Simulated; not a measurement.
# Dy4Te4, PBE: a self-consistent calculation at fixed positions

Program: an electronic-structure code (development build), plane waves with its own PAW datasets. The cell is strained, with displaced atoms. It was generated, and needn't be a real material.

## Input

Lengths are in Å, energies in eV and positions fractional. Keys for the starting density, mixing and convergence are left out.

```yaml
crystal:
  lattice:
    - [-5.992949, 0.016288, -0.051291]
    - [0.051291, 0.020469, 5.952883]
    - [3.005832, 5.954015, 3.022555]
  atoms:
    - { symbol: Dy, position: [0.99897, 0.982831, 0.02292] }
    - { symbol: Dy, position: [0.492797, 0.507331, 0.024669] }
    - { symbol: Dy, position: [0.745249, 0.719315, 0.51359] }
    - { symbol: Dy, position: [0.237434, 0.218536, 0.507989] }
    - { symbol: Te, position: [0.726367, 0.268156, 0.499579] }
    - { symbol: Te, position: [0.285847, 0.731414, 0.544203] }
    - { symbol: Te, position: [0.939985, 0.457086, 0.000732] }
    - { symbol: Te, position: [0.521008, 0.022007, 0.0208] }
kpoints:
  mp_grid: { grid: [4, 4, 3], shift: [0.5, 0.5, 0.5] }
magnetization:
  spin_polarized: false
scf:
  occupations: { method: fermi_dirac }
  lower_state_search: "off"
hamiltonian:
  pseudopotentials: { kind: paw }
  xc: pbe
basis:
  ecutwfc: 420
```

## Result

- Free energy: -70337.7990 eV per cell, -8792.2249 eV per atom (its zero depends on the PAW datasets)
- Energy extrapolated to zero smearing: -70336.2971 eV per cell
- Valence electrons: 144
- k-points at the start of the run: 24
- Spin: not polarised

Electrons near each atom are the smooth valence density's integral over a sphere (radii in Å: Dy 1.40, Te 1.40). The spheres may overlap, only waves up to 11 Å⁻¹ are summed, and the values aren't ionic charges.

| Atom | Electrons |
|---|---|
| Dy 1 | 18.02 |
| Dy 2 | 18.11 |
| Dy 3 | 18.10 |
| Dy 4 | 18.02 |
| Te 5 | 14.41 |
| Te 6 | 14.39 |
| Te 7 | 14.40 |
| Te 8 | 14.37 |

Long-wave Fourier components of the smooth valence density, as its integral over the cell times exp(-iG·r), in electrons:

| h k l | d, Å | Re | Im |
|---|---|---|---|
| 0 0 1 | 5.952 | 0.10 | -0.95 |
| 1 0 0 | 5.364 | -4.95 | 6.26 |
| 1 0 -1 | 5.340 | 0.18 | 4.23 |
| 0 1 1 | 5.338 | -1.02 | -4.27 |
| 0 1 0 | 5.309 | -2.72 | -2.76 |
| 1 -1 -1 | 4.260 | -0.63 | 6.08 |
| 1 1 0 | 4.187 | 3.63 | -10.8 |
| 1 -1 -2 | 3.466 | 13.0 | -1.11 |
| 1 -1 0 | 3.462 | 14.0 | -4.47 |
| 1 1 1 | 3.439 | 16.4 | 3.85 |
| 1 1 -1 | 3.410 | 13.7 | 7.29 |
| 1 0 1 | 3.317 | 4.98 | 4.92 |
| 0 1 2 | 3.312 | 4.42 | -5.19 |
| 1 0 -2 | 3.300 | 1.14 | 2.17 |

This state isn't known to be the ground state.
